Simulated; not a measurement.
# SeY, PBEsol: a self-consistent calculation at fixed positions

Program: an electronic-structure code (development build), plane waves with its own PAW datasets. The cell is a known structure type with other elements put in, then strained and with its atoms displaced. It was generated, and needn't be a real material.

## Input

Lengths are in Å, energies in eV and positions fractional. Keys for the starting density, mixing and convergence are left out.

```yaml
crystal:
  lattice:
    - [0.001609, 2.851652, 2.916688]
    - [2.877782, 0.011313, 2.906985]
    - [2.901186, 2.865352, -0.012091]
  atoms:
    - { symbol: Se, position: [0.507734, 0.496784, 0.450567] }
    - { symbol: "Y", position: [0.014269, 0.999459, 0.974455] }
kpoints:
  mp_grid: { grid: [5, 5, 5], shift: [0.5, 0.0, 0.5] }
magnetization:
  spin_polarized: false
scf:
  occupations: { method: fermi_dirac }
  lower_state_search: "off"
hamiltonian:
  pseudopotentials: { kind: paw }
  xc: pbesol
basis:
  ecutwfc: 420
```

## Result

- Free energy: -9222.9226 eV per cell, -4611.4613 eV per atom (its zero depends on the PAW datasets)
- Energy extrapolated to zero smearing: -9222.9017 eV per cell
- Valence electrons: 27
- k-points at the start of the run: 63
- Spin: not polarised

Electrons near each atom are the smooth valence density's integral over a sphere (radii in Å: Se 1.40, Y 1.40). The spheres may overlap, only waves up to 11 Å⁻¹ are summed, and the values aren't ionic charges.

| Atom | Electrons |
|---|---|
| Se 1 | 15.20 |
| Y 2 | 8.90 |

Long-wave Fourier components of the smooth valence density, as its integral over the cell times exp(-iG·r), in electrons:

| h k l | d, Å | Re | Im |
|---|---|---|---|
| 0 0 1 | 3.352 | -5.29 | -2.64 |
| 1 1 1 | 3.333 | -5.32 | -2.83 |
| 1 0 0 | 3.330 | -5.78 | 0.04 |
| 0 1 0 | 3.316 | -5.77 | -0.22 |
| 1 1 0 | 2.918 | 15.7 | -0.74 |
| 0 1 1 | 2.889 | 15.0 | 4.26 |
| 1 0 1 | 2.853 | 15.1 | 3.07 |
| 1 0 -1 | 2.061 | 10.4 | -3.57 |
| 1 2 1 | 2.045 | 10.6 | 2.61 |
| 0 1 -1 | 2.041 | 10.5 | -2.74 |
| 2 1 1 | 2.039 | 10.6 | 1.80 |
| 1 1 2 | 2.039 | 9.42 | 5.12 |
| 1 -1 0 | 2.021 | 10.7 | -0.81 |
| 1 1 -1 | 1.760 | -4.31 | 1.75 |

This state isn't known to be the ground state.
